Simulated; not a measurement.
# Nb2MnBa3O9, a composed functional +U: a self-consistent calculation at fixed positions

Program: an electronic-structure code (development build), plane waves with its own PAW datasets. The cell matches entry 1528696 of the Crystallography Open Database, at 1.046 times its volume per atom.

## Input

Lengths are in Å, energies in eV and positions fractional. Keys for the starting density, mixing and convergence are left out.

```yaml
crystal:
  lattice:
    - [2.949819, 5.109224, 0.0]
    - [-2.949809, 5.109224, 0.0]
    - [0.0, 0.0, 7.250775]
  atoms:
    - { symbol: Nb, position: [0.3333, 0.3334, 0.174] }
    - { symbol: Nb, position: [0.6667, 0.6666, 0.826] }
    - { symbol: Mn, position: [0.0, 0.0, 0.5] }
    - { symbol: Ba, position: [0.0, 0.0, 0.0] }
    - { symbol: Ba, position: [0.3333, 0.3334, 0.6659] }
    - { symbol: Ba, position: [0.6667, 0.6666, 0.3341] }
    - { symbol: O, position: [0.5, 0.5, 0.0] }
    - { symbol: O, position: [0.0, 0.5, 0.0] }
    - { symbol: O, position: [0.5, 0.0, 0.0] }
    - { symbol: O, position: [0.1732, 0.1732, 0.3216] }
    - { symbol: O, position: [0.6536, 0.1732, 0.3216] }
    - { symbol: O, position: [0.1732, 0.6536, 0.3216] }
    - { symbol: O, position: [0.3464, 0.8268, 0.6784] }
    - { symbol: O, position: [0.8268, 0.8268, 0.6784] }
    - { symbol: O, position: [0.8268, 0.3464, 0.6784] }
kpoints:
  mp_grid: { grid: [4, 4, 3], shift: [0.0, 0.0, 0.5] }
magnetization:
  spin_polarized: false
scf:
  occupations: { method: methfessel_paxton, width: 0.2381 }
  lower_state_search: "off"
hamiltonian:
  pseudopotentials: { kind: paw }
  xc: { exchange: r2scan, correlation: pbe }
  hubbard:
    projectors: all-electron-ortho-atomic
    sites:
      - { species: Mn, l: d, u_eff: 5.6 }
      - { species: Nb, l: d, u_eff: 2.03 }
basis:
  ecutwfc: 500
```

## Result

- Free energy: -36051.4639 eV per cell, -2403.4309 eV per atom (its zero depends on the PAW datasets)
- Energy extrapolated to zero smearing: -36051.4522 eV per cell
- Valence electrons: 125
- k-points at the start of the run: 17
- Spin: not polarised

Electrons near each atom are the smooth valence density's integral over a sphere (radii in Å: Nb 1.40, Mn 1.40, Ba 1.40, O 0.95). The spheres may overlap, only waves up to 11 Å⁻¹ are summed, and the values aren't ionic charges.

| Atom | Electrons |
|---|---|
| Nb 1 | 11.72 |
| Nb 2 | 11.72 |
| Mn 3 | 14.12 |
| Ba 4 | 7.36 |
| Ba 5 | 7.35 |
| Ba 6 | 7.35 |
| O 7 | 5.75 |
| O 8 | 5.75 |
| O 9 | 5.75 |
| O 10 | 5.74 |
| O 11 | 5.74 |
| O 12 | 5.74 |
| O 13 | 5.74 |
| O 14 | 5.74 |
| O 15 | 5.74 |

Eigenvalues of the Hubbard occupation matrices (for one spin):

- Nb 1 4d: 0.28 0.28 0.28 0.34 0.34
- Nb 2 4d: 0.28 0.28 0.28 0.34 0.34
- Mn 3 3d: 0.09 0.09 0.54 0.99 0.99

Long-wave Fourier components of the smooth valence density, as its integral over the cell times exp(-iG·r), in electrons:

| h k l | d, Å | Re | Im |
|---|---|---|---|
| 0 0 1 | 7.251 | -1.34 | 0.00 |
| 1 0 0 | 5.109 | 1.50 | 0.00 |
| 1 1 0 | 5.109 | 1.50 | 0.00 |
| 0 1 0 | 5.109 | 1.49 | 0.00 |
| 1 0 1 | 4.176 | -29.1 | 0.00 |
| 1 0 -1 | 4.176 | -0.46 | 0.00 |
| 1 1 1 | 4.176 | -0.46 | 0.00 |
| 1 1 -1 | 4.176 | -29.1 | 0.00 |
| 0 1 1 | 4.176 | -29.0 | 0.00 |
| 0 1 -1 | 4.176 | -0.47 | 0.00 |
| 0 0 2 | 3.625 | -1.34 | 0.00 |
| 1 0 2 | 2.957 | 5.05 | 0.00 |
| 1 0 -2 | 2.957 | 19.8 | 0.00 |
| 1 1 2 | 2.957 | 19.8 | 0.00 |

This state isn't known to be the ground state.
